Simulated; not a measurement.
# Sb8Na6, r2SCAN: a self-consistent calculation at fixed positions

Program: an electronic-structure code (development build), plane waves with its own PAW datasets. The cell is a known structure type with other elements put in, then strained and with its atoms displaced. It was generated, and needn't be a real material.

## Input

Lengths are in Å, energies in eV and positions fractional. Keys for the starting density, mixing and convergence are left out.

```yaml
crystal:
  lattice:
    - [-7.293988, 0.006428, 2.891708]
    - [0.000724, 0.030749, 5.785216]
    - [0.011147, 8.6097, 2.93868]
  atoms:
    - { symbol: Sb, position: [0.834478, 0.83798, 0.001285] }
    - { symbol: Sb, position: [0.17437, 0.67962, 0.00414] }
    - { symbol: Sb, position: [0.673887, 0.92517, 0.497353] }
    - { symbol: Sb, position: [0.330292, 0.09343, 0.503805] }
    - { symbol: Sb, position: [0.329536, 0.385786, 0.843658] }
    - { symbol: Sb, position: [0.674286, 0.563369, 0.164975] }
    - { symbol: Sb, position: [0.16837, 0.982769, 0.34732] }
    - { symbol: Sb, position: [0.820848, 0.497488, 0.65313] }
    - { symbol: Na, position: [0.003384, 0.245546, 0.999102] }
    - { symbol: Na, position: [0.49396, 0.494281, 0.488583] }
    - { symbol: Na, position: [0.492508, 0.153163, 0.160669] }
    - { symbol: Na, position: [0.509969, 0.807779, 0.835931] }
    - { symbol: Na, position: [0.005606, 0.885354, 0.666206] }
    - { symbol: Na, position: [0.987702, 0.562791, 0.333727] }
kpoints:
  mp_grid: { grid: [3, 4, 2], shift: [0.0, 0.5, 0.0] }
magnetization:
  spin_polarized: false
scf:
  occupations: { method: fermi_dirac }
  lower_state_search: "off"
hamiltonian:
  pseudopotentials: { kind: paw }
  xc: r2scan
basis:
  ecutwfc: 500
```

## Result

- Free energy: -60921.8299 eV per cell, -4351.5593 eV per atom (its zero depends on the PAW datasets)
- Energy extrapolated to zero smearing: -60921.6961 eV per cell
- Valence electrons: 174
- k-points at the start of the run: 12
- Spin: not polarised

Electrons near each atom are the smooth valence density's integral over a sphere (radii in Å: Sb 1.40, Na 1.40). The spheres may overlap, only waves up to 11 Å⁻¹ are summed, and the values aren't ionic charges.

| Atom | Electrons |
|---|---|
| Sb 1 | 13.49 |
| Sb 2 | 13.43 |
| Sb 3 | 13.53 |
| Sb 4 | 13.49 |
| Sb 5 | 13.26 |
| Sb 6 | 13.32 |
| Sb 7 | 13.34 |
| Sb 8 | 13.38 |
| Na 9 | 8.34 |
| Na 10 | 8.35 |
| Na 11 | 8.34 |
| Na 12 | 8.34 |
| Na 13 | 8.34 |
| Na 14 | 8.36 |

Long-wave Fourier components of the smooth valence density, as its integral over the cell times exp(-iG·r), in electrons:

| h k l | d, Å | Re | Im |
|---|---|---|---|
| 0 0 1 | 8.594 | -0.74 | -1.22 |
| 1 0 0 | 7.294 | 0.05 | 0.36 |
| 1 0 -1 | 5.568 | 9.73 | -0.74 |
| 1 0 1 | 5.554 | 11.3 | -1.47 |
| 0 1 1 | 5.149 | -19.0 | 1.25 |
| 1 1 1 | 5.145 | -0.65 | 18.0 |
| 1 1 0 | 5.119 | -20.1 | -0.22 |
| 0 1 0 | 5.117 | -0.13 | 18.9 |
| 0 0 2 | 4.297 | 28.2 | 0.64 |
| 0 1 2 | 3.942 | 17.9 | 14.5 |
| 1 1 2 | 3.939 | -12.4 | 16.0 |
| 1 1 -1 | 3.903 | 15.3 | 16.1 |
| 0 1 -1 | 3.900 | -13.7 | 12.9 |
| 1 0 -2 | 3.706 | -30.8 | -0.99 |

This state isn't known to be the ground state.
